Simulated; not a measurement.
# Cr6Se4, PBE +U: a self-consistent calculation at fixed positions

Program: an electronic-structure code (development build), plane waves with its own PAW datasets. The cell is a known structure type with other elements put in, at an estimated volume. It was generated, and needn't be a real material.

## Input

Lengths are in Å, energies in eV and positions fractional. Keys for the starting density, mixing and convergence are left out.

```yaml
crystal:
  lattice:
    - [4.29469885, 4.32629806, 0.0]
    - [-0.06342304, 4.29435191, 4.32617573]
    - [4.29469885, -0.03194615, 4.32617573]
  atoms:
    - { symbol: Cr, position: [0.25, 0.0, 0.75], spin: 3.0 }
    - { symbol: Cr, position: [0.75, 0.5, 0.25], spin: 3.0 }
    - { symbol: Cr, position: [0.25, 0.75, 0.5], spin: 3.0 }
    - { symbol: Cr, position: [0.75, 0.25, 0.0], spin: 3.0 }
    - { symbol: Cr, position: [0.0, 0.75, 0.25], spin: 3.0 }
    - { symbol: Cr, position: [0.5, 0.25, 0.75], spin: 3.0 }
    - { symbol: Se, position: [0.13, 0.13, 0.13], spin: 0.0 }
    - { symbol: Se, position: [0.63, 0.63, 0.63], spin: 0.0 }
    - { symbol: Se, position: [0.37, 0.37, 0.37], spin: 0.0 }
    - { symbol: Se, position: [0.87, 0.87, 0.87], spin: 0.0 }
kpoints:
  mp_grid: { grid: [4, 4, 4], shift: [0.5, 0.5, 0.5] }
magnetization:
  spin_polarized: true
scf:
  occupations: { method: fermi_dirac }
hamiltonian:
  pseudopotentials: { kind: paw }
  xc: pbe
  hubbard:
    projectors: all-electron-ortho-atomic
    sites: [{ species: Cr, l: d, u_eff: 3.01 }]
    double_counting: amf
basis:
  ecutwfc: 420
```

## Result

- Free energy: -42144.8155 eV per cell, -4214.4815 eV per atom (its zero depends on the PAW datasets)
- Energy extrapolated to zero smearing: -42144.7586 eV per cell
- Valence electrons: 148
- k-points at the start of the run: 32 (the crystal's symmetry wasn't imposed)
- Spin: collinear
- Total spin moment of the cell: about 3.1 μB

Electrons near each atom are the smooth valence density's integral over a sphere (radii in Å: Cr 1.40, Se 1.40). The spheres may overlap, only waves up to 11 Å⁻¹ are summed, and the values aren't ionic charges. The spin moments are the program's own, from other spheres that don't overlap.

| Atom | Electrons | Spin moment, μB |
|---|---|---|
| Cr 1 | 13.67 | 0.71 |
| Cr 2 | 13.67 | 0.40 |
| Cr 3 | 13.67 | 0.40 |
| Cr 4 | 13.67 | 0.71 |
| Cr 5 | 13.68 | 0.09 |
| Cr 6 | 13.67 | 0.21 |
| Se 7 | 15.53 | 0.01 |
| Se 8 | 15.53 | 0.03 |
| Se 9 | 15.53 | 0.03 |
| Se 10 | 15.53 | 0.01 |

Long-wave Fourier components of the smooth valence density, as its integral over the cell times exp(-iG·r), in electrons:

| h k l | d, Å | Re | Im |
|---|---|---|---|
| 1 0 0 | 5.008 | 0.02 | 0.00 |
| 1 1 0 | 4.326 | 19.4 | 0.01 |
| 1 0 1 | 4.326 | 19.4 | -0.01 |
| 0 1 1 | 4.326 | 19.4 | 0.00 |
| 1 0 -1 | 3.070 | 25.1 | 38.3 |
| 0 1 -1 | 3.070 | 25.1 | -38.3 |
| 1 -1 0 | 3.070 | 25.1 | -38.3 |
| 2 1 1 | 3.048 | -24.6 | 0.00 |
| 1 2 1 | 3.048 | -24.5 | 0.01 |
| 1 1 2 | 3.048 | -24.5 | -0.01 |
| 1 2 0 | 2.611 | 0.01 | -0.02 |
| 1 0 2 | 2.611 | 0.01 | 0.02 |
| 0 1 2 | 2.611 | 0.00 | -0.02 |
| 0 2 1 | 2.611 | 0.00 | 0.02 |

A later search on this cell and these settings reached a state 35 meV per atom lower, so the state above isn't the ground state.
